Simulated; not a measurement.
# La3P, a composed functional: a self-consistent calculation at fixed positions

Program: an electronic-structure code (development build), plane waves with its own PAW datasets. The cell is a known structure type with other elements put in, at an estimated volume. It was generated, and needn't be a real material.

## Input

Lengths are in Å, energies in eV and positions fractional. Keys for the starting density, mixing and convergence are left out.

```yaml
crystal:
  lattice:
    - [0.0, 4.033759, 4.033759]
    - [4.033759, 0.0, 4.033759]
    - [4.033759, 4.033759, 0.0]
  atoms:
    - { symbol: La, position: [0.25, 0.25, 0.25] }
    - { symbol: La, position: [0.75, 0.75, 0.75] }
    - { symbol: P, position: [0.0, 0.0, 0.0] }
    - { symbol: La, position: [0.5, 0.5, 0.5] }
kpoints:
  mp_grid: { grid: [2, 2, 2], shift: [0, 0, 0] }
magnetization:
  spin_polarized: false
scf:
  occupations: { method: methfessel_paxton, width: 0.1323 }
hamiltonian:
  pseudopotentials: { kind: paw }
  xc: { preset: r2scan0, exx: 0.349 }
basis:
  ecutwfc: 500
```

## Result

The hybrid ran on the mesh above. Its free energy and density were then corrected to a 4×4×4 mesh, by adding the change that an r2SCAN run showed between the two meshes.

- Free energy: -19552.1401 eV per cell, -4888.0350 eV per atom (its zero depends on the PAW datasets)
- Valence electrons: 38
- k-points at the start of the run: 3
- Spin: not polarised

Electrons near each atom are the smooth valence density's integral over a sphere (radii in Å: La 1.40, P 1.39). The spheres may overlap, only waves up to 11 Å⁻¹ are summed, and the values aren't ionic charges.

| Atom | Electrons |
|---|---|
| La 1 | 8.19 |
| La 2 | 8.19 |
| P 3 | 4.08 |
| La 4 | 8.31 |

Long-wave Fourier components of the smooth valence density, as its integral over the cell times exp(-iG·r), in electrons:

| h k l | d, Å | Re | Im |
|---|---|---|---|
| 0 0 1 | 4.658 | -3.47 | 0.00 |
| 0 1 0 | 4.658 | -3.47 | 0.00 |
| 1 0 0 | 4.658 | -3.47 | 0.00 |
| 1 1 1 | 4.658 | -3.47 | 0.00 |
| 0 1 1 | 4.034 | -3.00 | 0.00 |
| 1 0 1 | 4.034 | -3.00 | 0.00 |
| 1 1 0 | 4.034 | -3.00 | 0.00 |
| 1 2 1 | 2.852 | 12.2 | 0.00 |
| 2 1 1 | 2.852 | 12.2 | 0.00 |
| 0 1 -1 | 2.852 | 12.2 | 0.00 |
| 1 0 -1 | 2.852 | 12.2 | 0.00 |
| 1 1 2 | 2.852 | 12.2 | 0.00 |
| 1 -1 0 | 2.852 | 12.2 | 0.00 |
| 0 1 2 | 2.432 | -1.71 | 0.00 |

This state isn't known to be the ground state.
